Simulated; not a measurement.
# Au2Se8Ga2, a composed functional: a self-consistent calculation at fixed positions

Program: an electronic-structure code (development build), plane waves with its own PAW datasets. The cell is a known structure type with other elements put in, at an estimated volume. It was generated, and needn't be a real material.

## Input

Lengths are in Å, energies in eV and positions fractional. Keys for the starting density, mixing and convergence are left out.

```yaml
crystal:
  lattice:
    - [4.341297, 0.0, 0.0]
    - [0.0, 7.487179, 0.0]
    - [-0.472978, 0.0, 8.128953]
  atoms:
    - { symbol: Au, position: [0.5, 0.0, 0.0] }
    - { symbol: Au, position: [0.5, 0.5, 0.0] }
    - { symbol: Se, position: [0.0742, 0.25, 0.6384] }
    - { symbol: Se, position: [0.9258, 0.75, 0.3616] }
    - { symbol: Se, position: [0.4162, 0.0013, 0.6951] }
    - { symbol: Se, position: [0.5838, 0.5013, 0.3049] }
    - { symbol: Se, position: [0.5838, 0.9987, 0.3049] }
    - { symbol: Se, position: [0.4162, 0.4987, 0.6951] }
    - { symbol: Ga, position: [0.9752, 0.25, 0.3423] }
    - { symbol: Ga, position: [0.0248, 0.75, 0.6577] }
    - { symbol: Se, position: [0.1445, 0.25, 0.0623] }
    - { symbol: Se, position: [0.8555, 0.75, 0.9377] }
kpoints:
  mp_grid: { grid: [4, 3, 3], shift: [0.0, 0.5, 0.0] }
magnetization:
  spin_polarized: false
scf:
  occupations: { method: gaussian, width: 0.138 }
  lower_state_search: "off"
hamiltonian:
  pseudopotentials: { kind: paw }
  xc: { exchange: r2scan, correlation: pbe }
basis:
  ecutwfc: 500
```

## Result

- Free energy: -77723.5379 eV per cell, -6476.9615 eV per atom (its zero depends on the PAW datasets)
- Energy extrapolated to zero smearing: -77723.4971 eV per cell
- Valence electrons: 192
- k-points at the start of the run: 14
- Spin: not polarised

Electrons near each atom are the smooth valence density's integral over a sphere (radii in Å: Au 1.40, Se 1.40, Ga 1.40). The spheres may overlap, only waves up to 11 Å⁻¹ are summed, and the values aren't ionic charges.

| Atom | Electrons |
|---|---|
| Au 1 | 18.00 |
| Au 2 | 18.00 |
| Se 3 | 15.06 |
| Se 4 | 15.06 |
| Se 5 | 15.12 |
| Se 6 | 15.12 |
| Se 7 | 15.12 |
| Se 8 | 15.12 |
| Ga 9 | 12.03 |
| Ga 10 | 12.03 |
| Se 11 | 15.17 |
| Se 12 | 15.17 |

Long-wave Fourier components of the smooth valence density, as its integral over the cell times exp(-iG·r), in electrons:

| h k l | d, Å | Re | Im |
|---|---|---|---|
| 0 0 1 | 8.129 | 10.2 | 0.00 |
| 0 1 1 | 5.507 | -7.89 | 0.00 |
| 0 1 -1 | 5.507 | 7.89 | 0.00 |
| 1 0 0 | 4.334 | -14.6 | 0.00 |
| 0 0 2 | 4.064 | -4.70 | 0.00 |
| 1 0 -1 | 3.920 | -51.9 | 0.00 |
| 1 1 0 | 3.751 | -27.2 | 0.00 |
| 1 -1 0 | 3.751 | 27.2 | 0.00 |
| 0 2 0 | 3.744 | 7.51 | 0.00 |
| 1 0 1 | 3.735 | 2.79 | 0.00 |
| 0 1 2 | 3.572 | -22.7 | 0.00 |
| 0 1 -2 | 3.572 | 22.7 | 0.00 |
| 1 1 -1 | 3.473 | -6.13 | 0.00 |
| 1 -1 -1 | 3.473 | 6.13 | 0.00 |

This state isn't known to be the ground state.
